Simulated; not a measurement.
# Mg3PrWSr2O6Co, PBE: a self-consistent calculation at fixed positions

Program: an electronic-structure code (development build), plane waves with its own PAW datasets. The cell is a stack of two films. It was generated, and needn't be a real material.

## Input

Lengths are in Å, energies in eV and positions fractional. Keys for the starting density, mixing and convergence are left out.

```yaml
crystal:
  lattice:
    - [5.428326, 0.110308, -0.018351]
    - [2.618633, -4.769058, 0.027303]
    - [-0.032155, -0.073806, 9.404074]
  atoms:
    - { symbol: Mg, position: [0.477795, 0.20918, 0.052249] }
    - { symbol: Pr, position: [0.170822, 0.908218, 0.261184] }
    - { symbol: Mg, position: [0.486654, 0.226835, 0.379958] }
    - { symbol: Mg, position: [0.805029, 0.5589, 0.15787] }
    - { symbol: W, position: [0.420293, 0.993803, 0.763474] }
    - { symbol: Sr, position: [0.788467, 0.318272, 0.893466] }
    - { symbol: Sr, position: [0.126067, 0.679026, 0.629989] }
    - { symbol: O, position: [0.60344, 0.181683, 0.670002] }
    - { symbol: O, position: [0.78772, 0.818168, 0.898138] }
    - { symbol: O, position: [0.310236, 0.831781, 0.901699] }
    - { symbol: O, position: [0.122065, 0.14529, 0.652072] }
    - { symbol: O, position: [0.309078, 0.330385, 0.895449] }
    - { symbol: O, position: [0.661038, 0.673248, 0.648157] }
    - { symbol: Co, position: [0.780351, 0.346869, 0.513903] }
kpoints:
  mp_grid: { grid: [4, 4, 2], shift: [0.5, 0.0, 0.5] }
magnetization:
  spin_polarized: false
scf:
  occupations: { method: gaussian, width: 0.0844 }
  lower_state_search: "off"
hamiltonian:
  pseudopotentials: { kind: paw }
  xc: pbe
basis:
  ecutwfc: 420
```

## Result

- Free energy: -38710.3054 eV per cell, -2765.0218 eV per atom (its zero depends on the PAW datasets)
- Energy extrapolated to zero smearing: -38710.2559 eV per cell
- Valence electrons: 130
- k-points at the start of the run: 16
- Spin: not polarised

Electrons near each atom are the smooth valence density's integral over a sphere (radii in Å: Mg 1.40, Pr 1.40, W 1.40, Sr 1.40, O 0.95, Co 1.39). The spheres may overlap, only waves up to 11 Å⁻¹ are summed, and the values aren't ionic charges.

| Atom | Electrons |
|---|---|
| Mg 1 | 9.92 |
| Pr 2 | 10.38 |
| Mg 3 | 8.98 |
| Mg 4 | 8.86 |
| W 5 | 13.68 |
| Sr 6 | 8.14 |
| Sr 7 | 8.04 |
| O 8 | 5.71 |
| O 9 | 5.57 |
| O 10 | 5.70 |
| O 11 | 5.83 |
| O 12 | 5.78 |
| O 13 | 5.69 |
| Co 14 | 16.46 |

Long-wave Fourier components of the smooth valence density, as its integral over the cell times exp(-iG·r), in electrons:

| h k l | d, Å | Re | Im |
|---|---|---|---|
| 0 0 1 | 9.403 | -3.45 | 22.4 |
| 0 1 0 | 4.821 | 4.16 | -20.0 |
| 1 0 0 | 4.811 | -15.4 | 9.23 |
| 0 0 2 | 4.702 | -0.88 | -3.08 |
| 1 1 0 | 4.649 | -0.10 | -9.54 |
| 0 1 1 | 4.317 | 5.60 | 16.0 |
| 1 0 -1 | 4.306 | -7.10 | -1.91 |
| 0 1 -1 | 4.264 | 5.90 | 1.74 |
| 1 0 1 | 4.260 | -5.66 | -14.7 |
| 1 1 1 | 4.171 | -11.4 | -0.49 |
| 1 1 -1 | 4.164 | -19.2 | 13.9 |
| 0 1 2 | 3.392 | -12.4 | -9.90 |
| 1 0 -2 | 3.385 | -8.52 | 25.8 |
| 0 1 -2 | 3.341 | -22.4 | -28.3 |

This state isn't known to be the ground state.
